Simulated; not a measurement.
# Hg2Ni4Cl4I4, r2SCAN: a self-consistent calculation at fixed positions

Program: an electronic-structure code (development build), plane waves with its own PAW datasets. The cell is a crystal's, with a point defect. It was generated, and needn't be a real material.

## Input

Lengths are in Å, energies in eV and positions fractional. Keys for the starting density, mixing and convergence are left out.

```yaml
crystal:
  lattice:
    - [7.066927, 0.117646, 0.029548]
    - [0.113918, 6.869608, -0.04458]
    - [-2.67215, -0.098816, 8.182401]
  atoms:
    - { symbol: Hg, position: [0.75419, 0.121075, 0.192094] }
    - { symbol: Hg, position: [0.245433, 0.620123, 0.813104] }
    - { symbol: Ni, position: [0.193389, 0.113739, 0.055345] }
    - { symbol: Ni, position: [0.817325, 0.611363, 0.94283] }
    - { symbol: Cl, position: [0.981124, 0.860443, 0.238714] }
    - { symbol: Cl, position: [0.016055, 0.366301, 0.751478] }
    - { symbol: I, position: [0.969271, 0.344601, 0.245638] }
    - { symbol: Cl, position: [0.023009, 0.850374, 0.751448] }
    - { symbol: Ni, position: [0.186276, 0.103828, 0.547811] }
    - { symbol: Ni, position: [0.801753, 0.610187, 0.45096] }
    - { symbol: Cl, position: [0.610395, 0.112033, 0.906152] }
    - { symbol: I, position: [0.39813, 0.622925, 0.095519] }
    - { symbol: I, position: [0.605616, 0.108385, 0.404345] }
    - { symbol: I, position: [0.401858, 0.610752, 0.602956] }
kpoints:
  mp_grid: { grid: [3, 3, 3], shift: [0.5, 0.0, 0.5] }
magnetization:
  spin_polarized: false
scf:
  occupations: { method: fermi_dirac }
  lower_state_search: "off"
hamiltonian:
  pseudopotentials: { kind: paw }
  xc: r2scan
total_charge: -1
basis:
  ecutwfc: 500
```

## Result

- Free energy: -85462.3549 eV per cell, -6104.4539 eV per atom (its zero depends on the PAW datasets)
- Energy extrapolated to zero smearing: -85461.9213 eV per cell
- Valence electrons: 209
- k-points at the start of the run: 14
- Spin: not polarised

Electrons near each atom are the smooth valence density's integral over a sphere (radii in Å: Hg 1.40, Ni 1.38, Cl 1.28, I 1.40). The spheres may overlap, only waves up to 11 Å⁻¹ are summed, and the values aren't ionic charges.

| Atom | Electrons |
|---|---|
| Hg 1 | 19.51 |
| Hg 2 | 19.39 |
| Ni 3 | 16.85 |
| Ni 4 | 16.85 |
| Cl 5 | 6.31 |
| Cl 6 | 6.27 |
| I 7 | 15.61 |
| Cl 8 | 6.44 |
| Ni 9 | 16.85 |
| Ni 10 | 16.88 |
| Cl 11 | 6.27 |
| I 12 | 15.33 |
| I 13 | 15.29 |
| I 14 | 15.27 |

Long-wave Fourier components of the smooth valence density, as its integral over the cell times exp(-iG·r), in electrons:

| h k l | d, Å | Re | Im |
|---|---|---|---|
| 0 0 1 | 8.193 | 7.05 | -14.1 |
| 0 1 0 | 6.866 | -10.8 | -0.43 |
| 1 0 0 | 6.725 | 17.6 | -2.36 |
| 1 0 -1 | 6.214 | -32.0 | -1.69 |
| 0 1 -1 | 5.297 | 27.2 | 29.2 |
| 0 1 1 | 5.229 | -39.1 | -19.5 |
| 1 1 0 | 4.872 | 5.63 | -13.8 |
| 1 -1 0 | 4.740 | -4.29 | 9.62 |
| 1 1 -1 | 4.691 | 13.4 | 0.93 |
| 1 0 1 | 4.559 | 42.3 | -9.55 |
| 1 -1 -1 | 4.528 | -10.8 | 0.32 |
| 1 0 -2 | 4.100 | 16.5 | -9.06 |
| 0 0 2 | 4.096 | 13.5 | -7.51 |
| 1 1 1 | 3.818 | 2.79 | 6.25 |

This state isn't known to be the ground state.
